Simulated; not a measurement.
# SmLaO3, r2SCAN: a self-consistent calculation at fixed positions

Program: an electronic-structure code (development build), plane waves with its own PAW datasets. The cell is a known structure type with other elements put in, then strained and with its atoms displaced. It was generated, and needn't be a real material.

## Input

Lengths are in Å, energies in eV and positions fractional. Keys for the starting density, mixing and convergence are left out.

```yaml
crystal:
  lattice:
    - [4.469965, 0.050128, -0.025686]
    - [0.050128, 4.369284, -0.038294]
    - [-0.025686, -0.038294, 4.39204]
  atoms:
    - { symbol: Sm, position: [0.008167, 0.003246, 0.001577] }
    - { symbol: La, position: [0.502889, 0.500947, 0.505988] }
    - { symbol: O, position: [0.492995, 0.005663, 0.008404] }
    - { symbol: O, position: [0.993151, 0.499685, 0.997866] }
    - { symbol: O, position: [0.986955, 0.002797, 0.49777] }
kpoints:
  mp_grid: { grid: [4, 4, 4], shift: [0.5, 0.5, 0.0] }
magnetization:
  spin_polarized: false
scf:
  occupations: { method: gaussian, width: 0.201 }
  lower_state_search: standard
hamiltonian:
  pseudopotentials: { kind: paw }
  xc: r2scan
basis:
  ecutwfc: 500
```

## Result

- Free energy: -16230.6944 eV per cell, -3246.1389 eV per atom (its zero depends on the PAW datasets)
- Energy extrapolated to zero smearing: -16230.5717 eV per cell
- Valence electrons: 45
- k-points at the start of the run: 32
- Spin: not polarised

Electrons near each atom are the smooth valence density's integral over a sphere (radii in Å: Sm 1.40, La 1.40, O 0.95). The spheres may overlap, only waves up to 11 Å⁻¹ are summed, and the values aren't ionic charges.

| Atom | Electrons |
|---|---|
| Sm 1 | 14.13 |
| La 2 | 7.92 |
| O 3 | 5.65 |
| O 4 | 5.68 |
| O 5 | 5.67 |

Long-wave Fourier components of the smooth valence density, as its integral over the cell times exp(-iG·r), in electrons:

| h k l | d, Å | Re | Im |
|---|---|---|---|
| 1 0 0 | 4.469 | 10.7 | -0.02 |
| 0 0 1 | 4.391 | 10.7 | -0.16 |
| 0 1 0 | 4.368 | 10.7 | -0.50 |
| 1 1 0 | 3.159 | 8.65 | -0.71 |
| 1 0 -1 | 3.150 | 8.67 | -0.94 |
| 0 1 -1 | 3.124 | 8.55 | 0.33 |
| 1 0 1 | 3.115 | 8.51 | -0.93 |
| 1 -1 0 | 3.089 | 8.42 | -0.43 |
| 0 1 1 | 3.070 | 8.32 | -0.92 |
| 1 1 -1 | 2.590 | -7.89 | -1.09 |
| 1 1 1 | 2.540 | -7.70 | -0.78 |
| 1 -1 1 | 2.532 | -7.65 | -0.94 |
| 1 -1 -1 | 2.521 | -7.59 | -1.21 |
| 2 0 0 | 2.234 | 18.6 | 0.48 |

This state isn't known to be the ground state.
